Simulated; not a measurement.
# CrSmO3Tl3Br3, a composed functional: a self-consistent calculation at fixed positions

Program: an electronic-structure code (development build), plane waves with its own PAW datasets. The cell is a stack of two films. It was generated, and needn't be a real material.

## Input

Lengths are in Å, energies in eV and positions fractional. Keys for the starting density, mixing and convergence are left out.

```yaml
crystal:
  lattice:
    - [5.625644, -0.006055, -0.007513]
    - [0.004281, -3.962637, 0.005005]
    - [-0.016391, -0.015444, 12.235362]
  atoms:
    - { symbol: Cr, position: [0.340372, 0.004065, 0.047444] }
    - { symbol: Sm, position: [0.849653, 0.504465, 0.063619] }
    - { symbol: O, position: [0.091858, 0.035016, 0.165512] }
    - { symbol: O, position: [0.590879, 0.002724, 0.161637] }
    - { symbol: O, position: [0.352765, 0.542747, 0.053146] }
    - { symbol: Tl, position: [0.97369, 0.356387, 0.364916] }
    - { symbol: Tl, position: [0.483148, 0.331878, 0.603344] }
    - { symbol: Tl, position: [0.007143, 0.363131, 0.846951] }
    - { symbol: Br, position: [0.474679, 0.878142, 0.360496] }
    - { symbol: Br, position: [0.964984, 0.864716, 0.605506] }
    - { symbol: Br, position: [0.461073, 0.86184, 0.848226] }
kpoints:
  mp_grid: { grid: [3, 5, 2], shift: [0.0, 0.0, 0.0] }
magnetization:
  spin_polarized: false
scf:
  occupations: { method: fermi_dirac }
  lower_state_search: "off"
hamiltonian:
  pseudopotentials: { kind: paw }
  xc:
    exchange: { pbe: { weight: 1.0, kappa: 0.554, mu: 0.2701 } }
    correlation: pbe
basis:
  ecutwfc: 420
```

## Result

- Free energy: -56315.5995 eV per cell, -5119.6000 eV per atom (its zero depends on the PAW datasets)
- Energy extrapolated to zero smearing: -56315.1807 eV per cell
- Valence electrons: 108
- k-points at the start of the run: 16
- Spin: not polarised

Electrons near each atom are the smooth valence density's integral over a sphere (radii in Å: Cr 1.40, Sm 1.40, O 0.95, Tl 1.40, Br 1.40). The spheres may overlap, only waves up to 11 Å⁻¹ are summed, and the values aren't ionic charges.

| Atom | Electrons |
|---|---|
| Cr 1 | 13.76 |
| Sm 2 | 13.58 |
| O 3 | 5.46 |
| O 4 | 5.44 |
| O 5 | 5.58 |
| Tl 6 | 11.10 |
| Tl 7 | 11.11 |
| Tl 8 | 11.20 |
| Br 9 | 5.95 |
| Br 10 | 6.00 |
| Br 11 | 6.06 |

Long-wave Fourier components of the smooth valence density, as its integral over the cell times exp(-iG·r), in electrons:

| h k l | d, Å | Re | Im |
|---|---|---|---|
| 0 0 1 | 12.235 | 22.0 | -9.33 |
| 0 0 2 | 6.118 | 14.9 | -14.1 |
| 1 0 0 | 5.626 | 2.68 | -5.20 |
| 1 0 -1 | 5.116 | -0.34 | -3.90 |
| 1 0 1 | 5.106 | 2.34 | -8.12 |
| 1 0 -2 | 4.146 | -5.60 | -18.0 |
| 1 0 2 | 4.135 | -6.94 | 9.86 |
| 0 0 3 | 4.078 | 6.73 | -15.1 |
| 0 1 0 | 3.963 | -1.63 | -11.5 |
| 0 1 1 | 3.773 | 4.06 | -2.76 |
| 0 1 -1 | 3.767 | 0.24 | 12.3 |
| 0 1 2 | 3.330 | -3.24 | -5.91 |
| 0 1 -2 | 3.322 | -8.28 | 9.49 |
| 1 0 -3 | 3.306 | -3.69 | 1.11 |

This state isn't known to be the ground state.
